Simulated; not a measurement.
# O8Re2Bi2, PBE: a self-consistent calculation at fixed positions

Program: an electronic-structure code (development build), plane waves with its own PAW datasets. The cell is strained, with displaced atoms. It was generated, and needn't be a real material.

## Input

Lengths are in Å, energies in eV and positions fractional. Keys for the starting density, mixing and convergence are left out.

```yaml
crystal:
  lattice:
    - [3.860789, 0.028943, 0.01584]
    - [1.874175, -7.500889, 0.022879]
    - [-0.022833, 0.011101, -5.592632]
  atoms:
    - { symbol: O, position: [0.224745, 0.631336, 0.557955] }
    - { symbol: O, position: [0.805441, 0.373586, 0.036279] }
    - { symbol: O, position: [0.794476, 0.365549, 0.482461] }
    - { symbol: O, position: [0.283346, 0.615419, 0.977977] }
    - { symbol: Re, position: [0.123542, 0.814641, 0.758556] }
    - { symbol: Re, position: [0.876894, 0.169846, 0.265718] }
    - { symbol: Bi, position: [0.31586, 0.347903, 0.773166] }
    - { symbol: Bi, position: [0.709576, 0.602451, 0.211961] }
    - { symbol: O, position: [0.551507, 0.832247, 0.743996] }
    - { symbol: O, position: [0.410803, 0.156673, 0.232794] }
    - { symbol: O, position: [0.021446, 0.968176, 0.010239] }
    - { symbol: O, position: [0.934838, 0.00764, 0.493867] }
kpoints:
  mp_grid: { grid: [5, 3, 3], shift: [0.5, 0.5, 0.5] }
magnetization:
  spin_polarized: false
scf:
  occupations: { method: fermi_dirac }
  lower_state_search: "off"
hamiltonian:
  pseudopotentials: { kind: paw }
  xc: pbe
basis:
  ecutwfc: 420
```

## Result

- Free energy: -51062.6457 eV per cell, -4255.2205 eV per atom (its zero depends on the PAW datasets)
- Energy extrapolated to zero smearing: -51062.5502 eV per cell
- Valence electrons: 108
- k-points at the start of the run: 23
- Spin: not polarised

Electrons near each atom are the smooth valence density's integral over a sphere (radii in Å: O 0.95, Re 1.40, Bi 1.40). The spheres may overlap, only waves up to 11 Å⁻¹ are summed, and the values aren't ionic charges.

| Atom | Electrons |
|---|---|
| O 1 | 5.80 |
| O 2 | 5.84 |
| O 3 | 5.73 |
| O 4 | 5.80 |
| Re 5 | 15.28 |
| Re 6 | 14.81 |
| Bi 7 | 12.56 |
| Bi 8 | 12.94 |
| O 9 | 5.88 |
| O 10 | 5.77 |
| O 11 | 5.76 |
| O 12 | 5.79 |

Long-wave Fourier components of the smooth valence density, as its integral over the cell times exp(-iG·r), in electrons:

| h k l | d, Å | Re | Im |
|---|---|---|---|
| 0 1 0 | 7.515 | -4.97 | -1.53 |
| 0 0 1 | 5.593 | 4.53 | 0.55 |
| 0 1 -1 | 4.495 | 13.1 | 2.70 |
| 0 1 1 | 4.478 | -20.4 | 2.27 |
| 0 2 0 | 3.757 | -7.85 | -0.26 |
| 1 0 0 | 3.753 | 11.1 | 0.45 |
| 1 1 0 | 3.726 | 23.1 | -0.81 |
| 1 0 -1 | 3.126 | -29.2 | -0.65 |
| 0 2 -1 | 3.125 | 33.7 | 8.75 |
| 1 1 -1 | 3.113 | 16.5 | -1.95 |
| 0 2 1 | 3.113 | -31.3 | -5.44 |
| 1 0 1 | 3.106 | 24.0 | -5.87 |
| 1 1 1 | 3.088 | -18.8 | -2.40 |
| 1 -1 0 | 3.080 | 1.99 | -0.12 |

This state isn't known to be the ground state.
